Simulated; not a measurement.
# Ge2, PBE: a self-consistent calculation at fixed positions

Program: an electronic-structure code (development build), plane waves with its own PAW datasets. The cell is a known structure type with other elements put in, then strained and with its atoms displaced. It was generated, and needn't be a real material.

## Input

Lengths are in Å, energies in eV and positions fractional. Keys for the starting density, mixing and convergence are left out.

```yaml
crystal:
  lattice:
    - [0.013906, -0.020851, 2.805957]
    - [2.599287, -2.542176, 1.434813]
    - [2.532874, 2.489669, -1.40934]
  atoms:
    - { symbol: Ge, position: [0.984823, 0.981087, 0.984014] }
    - { symbol: Ge, position: [0.598013, 0.547851, 0.436951] }
kpoints:
  mp_grid: { grid: [7, 5, 5], shift: [0.0, 0.5, 0.0] }
magnetization:
  spin_polarized: false
scf:
  occupations: { method: gaussian, width: 0.0325 }
  lower_state_search: "off"
hamiltonian:
  pseudopotentials: { kind: paw }
  xc: pbe
basis:
  ecutwfc: 420
```

## Result

- Free energy: -8589.0526 eV per cell, -4294.5263 eV per atom (its zero depends on the PAW datasets)
- Energy extrapolated to zero smearing: -8589.0523 eV per cell
- Valence electrons: 28
- k-points at the start of the run: 88
- Spin: not polarised

Electrons near each atom are the smooth valence density's integral over a sphere (radii in Å: Ge 1.40). The spheres may overlap, only waves up to 11 Å⁻¹ are summed, and the values aren't ionic charges.

| Atom | Electrons |
|---|---|
| Ge 1 | 13.00 |
| Ge 2 | 13.00 |

Long-wave Fourier components of the smooth valence density, as its integral over the cell times exp(-iG·r), in electrons:

| h k l | d, Å | Re | Im |
|---|---|---|---|
| 0 1 0 | 3.622 | 0.40 | 4.40 |
| 0 0 1 | 3.548 | 0.76 | -3.00 |
| 0 1 1 | 2.566 | 17.3 | 2.74 |
| 0 1 -1 | 2.505 | 15.2 | -5.35 |
| 1 1 0 | 2.472 | 13.5 | -4.96 |
| 1 1 -1 | 2.464 | 6.31 | 9.24 |
| 1 0 -1 | 2.452 | 13.0 | -7.25 |
| 1 0 0 | 2.433 | 1.51 | 5.67 |
| 0 2 0 | 1.811 | 12.0 | -2.20 |
| 1 2 0 | 1.794 | 3.98 | 8.41 |
| 1 2 -1 | 1.780 | 6.09 | -5.03 |
| 0 0 2 | 1.774 | 11.0 | 5.97 |
| 1 -1 -1 | 1.767 | 1.50 | 3.39 |
| 1 1 1 | 1.764 | 0.54 | 5.19 |

This state isn't known to be the ground state.
